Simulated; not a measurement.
# CH4, r2SCAN: a self-consistent calculation at fixed positions

Program: an electronic-structure code (development build), plane waves with its own PAW datasets. The system is an isolated atom, molecule or cluster in a periodic box.

## Input

Lengths are in Å, energies in eV and positions fractional. Keys for the starting density, mixing and convergence are left out.

```yaml
crystal:
  lattice:
    - [9.886401, 0.0, 0.0]
    - [0.0, 10.071483, 0.0]
    - [0.0, 0.0, 10.122635]
  atoms:
    - { symbol: C, position: [0.519620343, 0.526510589, 0.518492264] }
    - { symbol: H, position: [0.545051944, 0.578920785, 0.581048582] }
    - { symbol: H, position: [0.428962189, 0.55135985, 0.469215116] }
    - { symbol: H, position: [0.571037811, 0.532001158, 0.418951418] }
    - { symbol: H, position: [0.501248277, 0.421079215, 0.525577189] }
kpoints:
  mp_grid: { grid: [1, 1, 1], shift: [0.0, 0.0, 0.0] }
magnetization:
  spin_polarized: false
scf:
  occupations: { method: fixed }
  lower_state_search: "off"
hamiltonian:
  pseudopotentials: { kind: paw }
  xc: r2scan
basis:
  ecutwfc: 500
```

## Result

- Free energy: -314.8133 eV per cell, -62.9627 eV per atom (its zero depends on the PAW datasets)
- Valence electrons: 8
- k-points at the start of the run: 1
- Spin: not polarised

Electrons near each atom are the smooth valence density's integral over a sphere (radii in Å: C 1.06, H 0.66). The spheres may overlap, only waves up to 11 Å⁻¹ are summed, and the values aren't ionic charges.

| Atom | Electrons |
|---|---|
| C 1 | 4.87 |
| H 2 | 1.22 |
| H 3 | 0.92 |
| H 4 | 0.83 |
| H 5 | 0.88 |

Long-wave Fourier components of the smooth valence density, as its integral over the cell times exp(-iG·r), in electrons:

| h k l | d, Å | Re | Im |
|---|---|---|---|
| 0 0 1 | 10.123 | -7.39 | 0.43 |
| 0 1 0 | 10.072 | -7.33 | 1.13 |
| 1 0 0 | 9.886 | -7.39 | 0.76 |
| 0 1 1 | 7.140 | 6.73 | -1.38 |
| 0 1 -1 | 7.140 | 6.84 | -0.65 |
| 1 0 1 | 7.073 | 6.79 | -1.11 |
| 1 0 -1 | 7.073 | 6.88 | -0.21 |
| 1 1 0 | 7.055 | 6.64 | -1.72 |
| 1 -1 0 | 7.055 | 6.90 | 0.31 |
| 1 1 1 | 5.788 | -6.08 | 1.86 |
| 1 1 -1 | 5.788 | -6.26 | 1.18 |
| 1 -1 1 | 5.788 | -6.41 | 0.12 |
| 1 -1 -1 | 5.788 | -6.35 | -0.72 |
| 0 0 2 | 5.061 | 5.84 | -0.75 |

This state isn't known to be the ground state.
